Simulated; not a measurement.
# Mg2N4Be3, PBE: a self-consistent calculation at fixed positions

Program: an electronic-structure code (development build), plane waves with its own PAW datasets. The cell is a crystal's, with a point defect. It was generated, and needn't be a real material.

## Input

Lengths are in Å, energies in eV and positions fractional. Keys for the starting density, mixing and convergence are left out.

```yaml
crystal:
  lattice:
    - [4.355634, 2.52471, 0.133355]
    - [-1.447559, 2.51723, 0.067079]
    - [0.057052, 0.166291, 4.937989]
  atoms:
    - { symbol: Mg, position: [0.012263, 0.001654, 0.969571] }
    - { symbol: Mg, position: [0.503155, 0.497659, 0.980388] }
    - { symbol: "N", position: [0.188352, 0.481673, 0.285209] }
    - { symbol: "N", position: [0.672132, 0.977169, 0.274499] }
    - { symbol: "N", position: [0.32076, 0.972052, 0.706779] }
    - { symbol: "N", position: [0.828638, 0.485422, 0.719334] }
    - { symbol: Be, position: [0.158804, 0.509773, 0.618566] }
    - { symbol: Be, position: [0.669358, 0.016945, 0.630982] }
    - { symbol: Be, position: [0.846221, 0.487412, 0.376196] }
kpoints:
  mp_grid: { grid: [4, 6, 4], shift: [0.0, 0.5, 0.0] }
magnetization:
  spin_polarized: false
scf:
  occupations: { method: gaussian, width: 0.0545 }
  lower_state_search: "off"
hamiltonian:
  pseudopotentials: { kind: paw }
  xc: pbe
basis:
  ecutwfc: 420
```

## Result

- Free energy: -5665.6716 eV per cell, -629.5191 eV per atom (its zero depends on the PAW datasets)
- Energy extrapolated to zero smearing: -5665.6684 eV per cell
- Valence electrons: 46
- k-points at the start of the run: 48
- Spin: not polarised

Electrons near each atom are the smooth valence density's integral over a sphere (radii in Å: Mg 1.40, N 1.02, Be 1.31). The spheres may overlap, only waves up to 11 Å⁻¹ are summed, and the values aren't ionic charges.

| Atom | Electrons |
|---|---|
| Mg 1 | 9.91 |
| Mg 2 | 9.81 |
| N 3 | 4.76 |
| N 4 | 4.91 |
| N 5 | 5.04 |
| N 6 | 5.26 |
| Be 7 | 4.11 |
| Be 8 | 3.79 |
| Be 9 | 3.82 |

Long-wave Fourier components of the smooth valence density, as its integral over the cell times exp(-iG·r), in electrons:

| h k l | d, Å | Re | Im |
|---|---|---|---|
| 1 0 0 | 5.029 | 0.52 | 0.32 |
| 0 0 1 | 4.929 | 10.4 | 3.52 |
| 1 0 1 | 3.618 | 0.03 | 0.46 |
| 1 0 -1 | 3.430 | -0.86 | -1.14 |
| 0 1 0 | 2.901 | -0.64 | 0.14 |
| 0 1 1 | 2.553 | 0.11 | 0.33 |
| 1 1 0 | 2.515 | 7.55 | -1.02 |
| 2 0 0 | 2.514 | 5.31 | -1.17 |
| 1 -1 0 | 2.511 | 7.28 | 0.28 |
| 0 0 2 | 2.464 | 1.86 | 3.18 |
| 0 1 -1 | 2.451 | 0.31 | -0.76 |
| 1 1 1 | 2.303 | 22.3 | 2.52 |
| 2 0 1 | 2.290 | 6.53 | 0.69 |
| 1 0 2 | 2.261 | -0.24 | 0.50 |

This state isn't known to be the ground state.
